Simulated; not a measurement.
# Ga8RuU2, LDA: a self-consistent calculation at fixed positions

Program: an electronic-structure code (development build), plane waves with its own PAW datasets. The cell matches entry 1527454 of the Crystallography Open Database, at 1.003 times its volume per atom.

## Input

Lengths are in Å, energies in eV and positions fractional. Keys for the starting density, mixing and convergence are left out.

```yaml
crystal:
  lattice:
    - [4.297032, 0.0, 0.0]
    - [0.0, 4.297032, 0.0]
    - [0.0, 0.0, 11.069643]
  atoms:
    - { symbol: Ga, position: [0.0, 0.5, 0.882] }
    - { symbol: Ga, position: [0.5, 0.0, 0.882] }
    - { symbol: Ga, position: [0.0, 0.5, 0.118] }
    - { symbol: Ga, position: [0.5, 0.0, 0.118] }
    - { symbol: Ga, position: [0.0, 0.5, 0.5] }
    - { symbol: Ga, position: [0.5, 0.0, 0.5] }
    - { symbol: Ru, position: [0.0, 0.0, 0.0] }
    - { symbol: U, position: [0.0, 0.0, 0.6921] }
    - { symbol: U, position: [0.0, 0.0, 0.3079] }
    - { symbol: Ga, position: [0.5, 0.5, 0.704] }
    - { symbol: Ga, position: [0.5, 0.5, 0.296] }
kpoints:
  mp_grid: { grid: [4, 4, 2], shift: [0.5, 0.5, 0.5] }
magnetization:
  spin_polarized: false
scf:
  occupations: { method: fermi_dirac, width: 0.122 }
  lower_state_search: "off"
hamiltonian:
  pseudopotentials: { kind: paw }
  xc: lda
basis:
  ecutwfc: 420
```

## Result

- Free energy: -62844.2205 eV per cell, -5713.1110 eV per atom (its zero depends on the PAW datasets)
- Energy extrapolated to zero smearing: -62843.8383 eV per cell
- Valence electrons: 148
- k-points at the start of the run: 3
- Spin: not polarised

Electrons near each atom are the smooth valence density's integral over a sphere (radii in Å: Ga 1.40, Ru 1.40, U 1.40). The spheres may overlap, only waves up to 11 Å⁻¹ are summed, and the values aren't ionic charges.

| Atom | Electrons |
|---|---|
| Ga 1 | 12.25 |
| Ga 2 | 12.25 |
| Ga 3 | 12.25 |
| Ga 4 | 12.25 |
| Ga 5 | 12.06 |
| Ga 6 | 12.06 |
| Ru 7 | 15.49 |
| U 8 | 10.90 |
| U 9 | 10.90 |
| Ga 10 | 12.08 |
| Ga 11 | 12.08 |

Long-wave Fourier components of the smooth valence density, as the integral over the cell of the density times exp(-iG·r), in electrons:

| h k l | d, Å | Re | Im |
|---|---|---|---|
| 0 0 1 | 11.070 | 10.9 | 0.00 |
| 0 0 2 | 5.535 | 5.94 | 0.00 |
| 0 1 0 | 4.297 | 8.36 | 0.00 |
| 1 0 0 | 4.297 | 8.36 | 0.00 |
| 0 1 1 | 4.006 | 12.2 | 0.00 |
| 0 1 -1 | 4.006 | 12.2 | 0.00 |
| 1 0 1 | 4.006 | 12.2 | 0.00 |
| 1 0 -1 | 4.006 | 12.2 | 0.00 |
| 0 0 3 | 3.690 | -4.81 | 0.00 |
| 0 1 2 | 3.394 | 17.3 | 0.00 |
| 0 1 -2 | 3.394 | 17.3 | 0.00 |
| 1 0 2 | 3.394 | 17.3 | 0.00 |
| 1 0 -2 | 3.394 | 17.3 | 0.00 |
| 1 1 0 | 3.038 | -16.0 | 0.00 |

This state isn't known to be the ground state.
